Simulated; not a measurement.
# LuPb2, PBE: a self-consistent calculation at fixed positions

Program: an electronic-structure code (development build), plane waves with its own PAW datasets. The cell matches entry 1522501 of the Crystallography Open Database, at 0.983 times its volume per atom.

## Input

Lengths are in Å, energies in eV and positions fractional. Keys for the starting density, mixing and convergence are left out.

```yaml
crystal:
  lattice:
    - [0.0, 3.684571, 0.0]
    - [3.684571, 0.0, 0.0]
    - [1.842286, 1.842286, -6.521893]
  atoms:
    - { symbol: Lu, position: [0.0, 0.0, 0.0] }
    - { symbol: Pb, position: [0.333, 0.333, 0.334] }
    - { symbol: Pb, position: [0.667, 0.667, 0.666] }
kpoints:
  mp_grid: { grid: [5, 5, 3], shift: [0.5, 0.5, 0.0] }
magnetization:
  spin_polarized: false
scf:
  occupations: { method: fermi_dirac }
  lower_state_search: "off"
hamiltonian:
  pseudopotentials: { kind: paw }
  xc: pbe
basis:
  ecutwfc: 420
```

## Result

- Free energy: -38545.5500 eV per cell, -12848.5167 eV per atom (its zero depends on the PAW datasets)
- Energy extrapolated to zero smearing: -38545.5100 eV per cell
- Valence electrons: 53
- k-points at the start of the run: 24
- Spin: not polarised

Electrons near each atom are the smooth valence density's integral over a sphere (radii in Å: Lu 1.40, Pb 1.40). The spheres may overlap, only waves up to 11 Å⁻¹ are summed, and the values aren't ionic charges.

| Atom | Electrons |
|---|---|
| Lu 1 | 22.73 |
| Pb 2 | 12.01 |
| Pb 3 | 12.01 |

Long-wave Fourier components of the smooth valence density, as its integral over the cell times exp(-iG·r), in electrons:

| h k l | d, Å | Re | Im |
|---|---|---|---|
| 0 0 1 | 6.522 | 10.5 | 0.00 |
| 0 1 0 | 3.546 | 9.92 | 0.00 |
| 0 1 1 | 3.546 | 9.91 | 0.00 |
| 1 0 0 | 3.546 | 9.92 | 0.00 |
| 1 0 1 | 3.546 | 9.91 | 0.00 |
| 0 0 2 | 3.261 | 9.95 | 0.00 |
| 0 1 2 | 2.811 | 30.4 | 0.00 |
| 0 1 -1 | 2.811 | 30.4 | 0.00 |
| 1 0 2 | 2.811 | 30.4 | 0.00 |
| 1 0 -1 | 2.811 | 30.4 | 0.00 |
| 1 1 1 | 2.605 | 28.2 | 0.00 |
| 1 -1 0 | 2.605 | 28.2 | 0.00 |
| 1 1 0 | 2.420 | 9.03 | 0.00 |
| 1 1 2 | 2.420 | 9.03 | 0.00 |

This state isn't known to be the ground state.
